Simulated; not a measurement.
# O6V4, PBE: a self-consistent calculation at fixed positions

Program: an electronic-structure code (development build), plane waves with its own PAW datasets. The cell matches entry 1539770 of the Crystallography Open Database, at 1.000 times its volume per atom.

## Input

Lengths are in Å, energies in eV and positions fractional. Keys for the starting density, mixing and convergence are left out.

```yaml
crystal:
  lattice:
    - [4.3, 2.501, 0.0]
    - [4.3, -2.501, 0.0]
    - [5.57146, 0.0, -4.64691]
  atoms:
    - { symbol: O, position: [0.193, 0.503, 0.245] }
    - { symbol: O, position: [0.497, 0.807, 0.255] }
    - { symbol: O, position: [0.807, 0.497, 0.755] }
    - { symbol: O, position: [0.503, 0.193, 0.745] }
    - { symbol: O, position: [0.191, 0.809, 0.75] }
    - { symbol: O, position: [0.809, 0.191, 0.25] }
    - { symbol: V, position: [0.7717, 0.7701, 0.9553] }
    - { symbol: V, position: [0.2299, 0.2283, 0.5447] }
    - { symbol: V, position: [0.2283, 0.2299, 0.0447] }
    - { symbol: V, position: [0.7701, 0.7717, 0.4553] }
kpoints:
  mp_grid: { grid: [5, 5, 4], shift: [0.5, 0.5, 0.0] }
magnetization:
  spin_polarized: false
scf:
  occupations: { method: methfessel_paxton, width: 0.011 }
  lower_state_search: "off"
hamiltonian:
  pseudopotentials: { kind: paw }
  xc: pbe
basis:
  ecutwfc: 420
```

## Result

- Free energy: -15051.9155 eV per cell, -1505.1916 eV per atom (its zero depends on the PAW datasets)
- Energy extrapolated to zero smearing: -15051.9155 eV per cell
- Valence electrons: 88
- k-points at the start of the run: 33
- Spin: not polarised

Electrons near each atom are the smooth valence density's integral over a sphere (radii in Å: O 0.95, V 1.40). The spheres may overlap, only waves up to 11 Å⁻¹ are summed, and the values aren't ionic charges.

| Atom | Electrons |
|---|---|
| O 1 | 5.74 |
| O 2 | 5.74 |
| O 3 | 5.74 |
| O 4 | 5.74 |
| O 5 | 6.23 |
| O 6 | 6.23 |
| V 7 | 14.33 |
| V 8 | 14.33 |
| V 9 | 14.33 |
| V 10 | 14.33 |

Long-wave Fourier components of the smooth valence density, as its integral over the cell times exp(-iG·r), in electrons:

| h k l | d, Å | Re | Im |
|---|---|---|---|
| 1 0 1 | 4.109 | 0.21 | 0.00 |
| 0 1 1 | 4.109 | -0.21 | 0.00 |
| 1 0 0 | 3.703 | 2.14 | 0.00 |
| 0 1 0 | 3.703 | 2.14 | 0.00 |
| 1 1 2 | 3.603 | -37.8 | 0.00 |
| 1 1 0 | 2.754 | -27.4 | 0.00 |
| 0 1 2 | 2.690 | -10.9 | 0.00 |
| 1 0 2 | 2.690 | -10.9 | 0.00 |
| 1 -1 0 | 2.501 | 17.3 | 0.00 |
| 1 2 2 | 2.486 | -6.77 | 0.00 |
| 2 1 2 | 2.486 | -6.77 | 0.00 |
| 0 1 -1 | 2.362 | -0.59 | 0.00 |
| 1 0 -1 | 2.362 | 0.59 | 0.00 |
| 0 0 2 | 2.324 | 1.15 | 0.00 |

This state isn't known to be the ground state.
